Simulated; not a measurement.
# Sb2PrRhNi, a composed functional: a self-consistent calculation at fixed positions

Program: an electronic-structure code (development build), plane waves with its own PAW datasets. The cell is a crystal's, with a point defect. It was generated, and needn't be a real material.

## Input

Lengths are in Å, energies in eV and positions fractional. Keys for the starting density, mixing and convergence are left out.

```yaml
crystal:
  lattice:
    - [-0.027585, 4.514567, -0.032965]
    - [4.508758, -0.027585, -0.010757]
    - [2.252785, 2.280872, -4.97244]
  atoms:
    - { symbol: Sb, position: [0.382437, 0.368758, 0.258137] }
    - { symbol: Sb, position: [0.652627, 0.620054, 0.757752] }
    - { symbol: Pr, position: [0.999957, 0.022781, 0.004446] }
    - { symbol: Rh, position: [0.749453, 0.261174, 0.506973] }
    - { symbol: Ni, position: [0.254766, 0.753769, 0.509578] }
kpoints:
  mp_grid: { grid: [5, 5, 4], shift: [0.0, 0.0, 0.5] }
magnetization:
  spin_polarized: false
scf:
  occupations: { method: gaussian, width: 0.124 }
  lower_state_search: "off"
hamiltonian:
  pseudopotentials: { kind: paw }
  xc: { exchange: { rpbe: 0.84, slater: 0.16 }, correlation: pbe }
basis:
  ecutwfc: 420
```

## Result

- Free energy: -32031.6510 eV per cell, -6406.3302 eV per atom (its zero depends on the PAW datasets)
- Energy extrapolated to zero smearing: -32031.5823 eV per cell
- Valence electrons: 78
- k-points at the start of the run: 50
- Spin: not polarised

Electrons near each atom are the smooth valence density's integral over a sphere (radii in Å: Sb 1.40, Pr 1.40, Rh 1.40, Ni 1.38). The spheres may overlap, only waves up to 11 Å⁻¹ are summed, and the values aren't ionic charges.

| Atom | Electrons |
|---|---|
| Sb 1 | 13.51 |
| Sb 2 | 13.52 |
| Pr 3 | 10.37 |
| Rh 4 | 16.50 |
| Ni 5 | 17.68 |

Long-wave Fourier components of the smooth valence density, as its integral over the cell times exp(-iG·r), in electrons:

| h k l | d, Å | Re | Im |
|---|---|---|---|
| 0 0 1 | 4.950 | -21.2 | 1.34 |
| 1 0 1 | 4.130 | -7.47 | 4.54 |
| 0 1 1 | 4.111 | -7.53 | -3.35 |
| 0 1 0 | 4.095 | -8.16 | 0.51 |
| 1 0 0 | 4.084 | -6.97 | -0.57 |
| 1 -1 0 | 3.210 | -0.94 | -2.59 |
| 1 1 1 | 3.171 | -0.89 | -0.49 |
| 1 -1 1 | 2.702 | 28.3 | -0.18 |
| 1 1 2 | 2.687 | 27.9 | -4.83 |
| 1 -1 -1 | 2.684 | 26.1 | 2.75 |
| 1 0 2 | 2.683 | 13.9 | -5.53 |
| 0 1 2 | 2.669 | 16.1 | 1.53 |
| 0 1 -1 | 2.657 | 16.5 | -2.77 |
| 1 1 0 | 2.653 | 25.8 | -1.89 |

This state isn't known to be the ground state.
